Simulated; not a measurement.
# Zn2Mn4O8, a composed functional: a self-consistent calculation at fixed positions

Program: an electronic-structure code (development build), plane waves with its own PAW datasets. The cell is disordered. It was generated, and needn't be a real material.

## Input

Lengths are in Å, energies in eV and positions fractional. Keys for the starting density, mixing and convergence are left out.

```yaml
crystal:
  lattice:
    - [4.968412, 0.226747, -0.138165]
    - [0.650701, 5.745697, -0.312873]
    - [0.36295, -0.249885, 5.717401]
  atoms:
    - { symbol: Zn, position: [0.713206, 0.410756, 0.197551] }
    - { symbol: Zn, position: [0.887438, 0.826348, 0.242478] }
    - { symbol: Mn, position: [0.783969, 0.637289, 0.816556] }
    - { symbol: Mn, position: [0.284782, 0.40144, 0.930982] }
    - { symbol: Mn, position: [0.773873, 0.146014, 0.616575] }
    - { symbol: Mn, position: [0.299805, 0.924679, 0.980604] }
    - { symbol: O, position: [0.3148, 0.683908, 0.281373] }
    - { symbol: O, position: [0.594261, 0.702823, 0.467665] }
    - { symbol: O, position: [0.256092, 0.77163, 0.601704] }
    - { symbol: O, position: [0.240488, 0.074405, 0.540435] }
    - { symbol: O, position: [0.359551, 0.353243, 0.529262] }
    - { symbol: O, position: [0.704891, 0.07001, 0.999761] }
    - { symbol: O, position: [0.500515, 0.066815, 0.310082] }
    - { symbol: O, position: [0.071862, 0.173032, 0.285345] }
kpoints:
  mp_grid: { grid: [4, 3, 3], shift: [0.5, 0.5, 0.0] }
magnetization:
  spin_polarized: false
scf:
  occupations: { method: methfessel_paxton, width: 0.1237 }
  lower_state_search: "off"
hamiltonian:
  pseudopotentials: { kind: paw }
  xc: { exchange: b88, correlation: none }
basis:
  ecutwfc: 420
```

## Result

- Free energy: -26532.3388 eV per cell, -1895.1671 eV per atom (its zero depends on the PAW datasets)
- Energy extrapolated to zero smearing: -26532.3373 eV per cell
- Valence electrons: 132
- k-points at the start of the run: 18
- Spin: not polarised

Electrons near each atom are the smooth valence density's integral over a sphere (radii in Å: Zn 1.40, Mn 1.40, O 0.95). The spheres may overlap, only waves up to 11 Å⁻¹ are summed, and the values aren't ionic charges.

| Atom | Electrons |
|---|---|
| Zn 1 | 11.22 |
| Zn 2 | 11.36 |
| Mn 3 | 14.03 |
| Mn 4 | 13.95 |
| Mn 5 | 13.98 |
| Mn 6 | 14.07 |
| O 7 | 5.45 |
| O 8 | 5.49 |
| O 9 | 5.37 |
| O 10 | 5.36 |
| O 11 | 5.38 |
| O 12 | 5.48 |
| O 13 | 5.45 |
| O 14 | 5.47 |

Long-wave Fourier components of the smooth valence density, as the integral over the cell of the density times exp(-iG·r), in electrons:

| h k l | d, Å | Re | Im |
|---|---|---|---|
| 0 0 1 | 5.704 | 5.52 | -3.78 |
| 0 1 0 | 5.691 | 7.19 | 1.11 |
| 1 0 0 | 4.907 | -8.42 | 3.35 |
| 0 1 -1 | 4.239 | -8.62 | 10.1 |
| 1 1 0 | 4.057 | 3.55 | -1.37 |
| 0 1 1 | 3.847 | -5.20 | -0.39 |
| 1 0 1 | 3.813 | 1.83 | -7.10 |
| 1 0 -1 | 3.633 | -1.29 | -5.28 |
| 1 -1 0 | 3.449 | 3.95 | -6.83 |
| 1 1 -1 | 3.352 | -7.53 | 6.45 |
| 1 1 1 | 3.262 | -11.1 | -6.13 |
| 1 -1 1 | 3.080 | -5.17 | -9.39 |
| 0 0 2 | 2.852 | 2.01 | 2.23 |
| 0 2 0 | 2.845 | -1.97 | -1.37 |

This state isn't known to be the ground state. Spin polarisation was switched off, and a magnetic state may lie much lower.
